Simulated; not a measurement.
# S6Sc4, PBE: a self-consistent calculation at fixed positions

Program: an electronic-structure code (development build), plane waves with its own PAW datasets. The cell is a known structure type with other elements put in, at an estimated volume. It was generated, and needn't be a real material. It carries a charge of +2 e.

## Input

Lengths are in Å, energies in eV and positions fractional. Keys for the starting density, mixing and convergence are left out.

```yaml
crystal:
  lattice:
    - [3.036711, -2.07383, -5.36419]
    - [-3.036711, 5.751115, 0.0]
    - [3.927562, 2.07383, 5.36419]
  atoms:
    - { symbol: S, position: [0.5, 0.95, 0.75] }
    - { symbol: S, position: [0.8, 0.55, 0.75] }
    - { symbol: S, position: [0.2, 0.25, 0.75] }
    - { symbol: S, position: [0.5, 0.05, 0.25] }
    - { symbol: S, position: [0.2, 0.45, 0.25] }
    - { symbol: S, position: [0.8, 0.75, 0.25] }
    - { symbol: Sc, position: [0.7, 0.35, 0.05] }
    - { symbol: Sc, position: [0.3, 0.15, 0.45] }
    - { symbol: Sc, position: [0.3, 0.65, 0.95] }
    - { symbol: Sc, position: [0.7, 0.85, 0.55] }
kpoints:
  mp_grid: { grid: [4, 4, 3], shift: [0.0, 0.0, 0.5] }
magnetization:
  spin_polarized: false
scf:
  occupations: { method: fermi_dirac }
  lower_state_search: "off"
hamiltonian:
  pseudopotentials: { kind: paw }
  xc: pbe
total_charge: 2
basis:
  ecutwfc: 420
```

## Result

- Free energy: -13986.8135 eV per cell, -1398.6814 eV per atom (its zero depends on the PAW datasets)
- Energy extrapolated to zero smearing: -13986.6814 eV per cell
- Valence electrons: 78
- k-points at the start of the run: 17
- Spin: not polarised

Electrons near each atom are the smooth valence density's integral over a sphere (radii in Å: S 1.32, Sc 1.40). The spheres may overlap, only waves up to 11 Å⁻¹ are summed, and the values aren't ionic charges.

| Atom | Electrons |
|---|---|
| S 1 | 5.26 |
| S 2 | 5.26 |
| S 3 | 5.26 |
| S 4 | 5.26 |
| S 5 | 5.26 |
| S 6 | 5.26 |
| Sc 7 | 9.42 |
| Sc 8 | 9.42 |
| Sc 9 | 9.42 |
| Sc 10 | 9.42 |

Long-wave Fourier components of the smooth valence density, as the integral over the cell of the density times exp(-iG·r), in electrons:

| h k l | d, Å | Re | Im |
|---|---|---|---|
| 0 1 -1 | 4.744 | -13.6 | 0.00 |
| 1 -1 -1 | 4.744 | -13.6 | 0.00 |
| 1 0 0 | 4.744 | -13.6 | 0.00 |
| 1 0 -2 | 3.467 | -19.9 | 0.00 |
| 1 -1 1 | 3.467 | -19.9 | 0.00 |
| 0 1 1 | 3.467 | -19.9 | 0.00 |
| 1 -2 0 | 3.252 | 18.0 | 0.00 |
| 1 1 -1 | 3.252 | 18.0 | 0.00 |
| 2 -1 -1 | 3.252 | 18.0 | 0.00 |
| 0 0 2 | 2.933 | 4.79 | 0.00 |
| 1 1 -2 | 2.844 | 11.8 | 0.00 |
| 1 -2 1 | 2.844 | -11.8 | 0.00 |
| 2 -1 -2 | 2.844 | -11.8 | 0.00 |
| 1 -2 -1 | 2.844 | 11.8 | 0.00 |

This state isn't known to be the ground state.
